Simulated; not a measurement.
# Co2Mn2O8, r2SCAN: a self-consistent calculation at fixed positions

Program: an electronic-structure code (development build), plane waves with its own PAW datasets. The cell is a known structure type with other elements put in, at an estimated volume. It was generated, and needn't be a real material.

## Input

Lengths are in Å, energies in eV and positions fractional. Keys for the starting density, mixing and convergence are left out.

```yaml
crystal:
  lattice:
    - [-3.091106, 3.307583, 3.091106]
    - [3.091106, -3.307583, 3.091106]
    - [3.091106, 3.307583, -3.091106]
  atoms:
    - { symbol: Co, position: [0.5, 0.5, 0.0] }
    - { symbol: Co, position: [0.0, 0.5, 0.5] }
    - { symbol: Mn, position: [0.275, 0.025, 0.25] }
    - { symbol: Mn, position: [0.725, 0.975, 0.75] }
    - { symbol: O, position: [0.283, 0.329, 0.546] }
    - { symbol: O, position: [0.283, 0.737, 0.954] }
    - { symbol: O, position: [0.717, 0.263, 0.046] }
    - { symbol: O, position: [0.717, 0.671, 0.454] }
    - { symbol: O, position: [0.185, 0.201, 0.984] }
    - { symbol: O, position: [0.717, 0.201, 0.516] }
    - { symbol: O, position: [0.815, 0.799, 0.016] }
    - { symbol: O, position: [0.283, 0.799, 0.484] }
kpoints:
  mp_grid: { grid: [4, 4, 4], shift: [0.5, 0.5, 0.5] }
magnetization:
  spin_polarized: false
scf:
  occupations: { method: fermi_dirac }
  lower_state_search: "off"
hamiltonian:
  pseudopotentials: { kind: paw }
  xc: r2scan
basis:
  ecutwfc: 500
```

## Result

- Free energy: -22609.8539 eV per cell, -1884.1545 eV per atom (its zero depends on the PAW datasets)
- Energy extrapolated to zero smearing: -22609.6672 eV per cell
- Valence electrons: 112
- k-points at the start of the run: 17
- Spin: not polarised

Electrons near each atom are the smooth valence density's integral over a sphere (radii in Å: Co 1.39, Mn 1.40, O 0.95). The spheres may overlap, only waves up to 11 Å⁻¹ are summed, and the values aren't ionic charges.

| Atom | Electrons |
|---|---|
| Co 1 | 17.05 |
| Co 2 | 17.05 |
| Mn 3 | 15.16 |
| Mn 4 | 15.16 |
| O 5 | 5.58 |
| O 6 | 5.58 |
| O 7 | 5.58 |
| O 8 | 5.58 |
| O 9 | 5.58 |
| O 10 | 5.58 |
| O 11 | 5.58 |
| O 12 | 5.58 |

Long-wave Fourier components of the smooth valence density, as its integral over the cell times exp(-iG·r), in electrons:

| h k l | d, Å | Re | Im |
|---|---|---|---|
| 0 1 -1 | 4.517 | 6.11 | 0.00 |
| 1 0 0 | 4.517 | -6.11 | 0.00 |
| 0 1 0 | 4.372 | -4.09 | 0.00 |
| 1 0 -1 | 4.372 | -4.09 | 0.00 |
| 1 -1 1 | 3.308 | 4.11 | 0.00 |
| 1 1 -1 | 3.091 | 46.3 | 0.00 |
| 1 -1 -1 | 3.091 | 48.6 | 0.00 |
| 1 0 1 | 2.638 | -32.4 | 0.00 |
| 2 -1 0 | 2.638 | -32.4 | 0.00 |
| 0 1 -2 | 2.638 | -32.4 | 0.00 |
| 1 -2 1 | 2.638 | -32.4 | 0.00 |
| 1 1 0 | 2.551 | -2.97 | 0.00 |
| 0 2 -1 | 2.551 | 2.97 | 0.00 |
| 1 1 -2 | 2.551 | 2.97 | 0.00 |

This state isn't known to be the ground state.
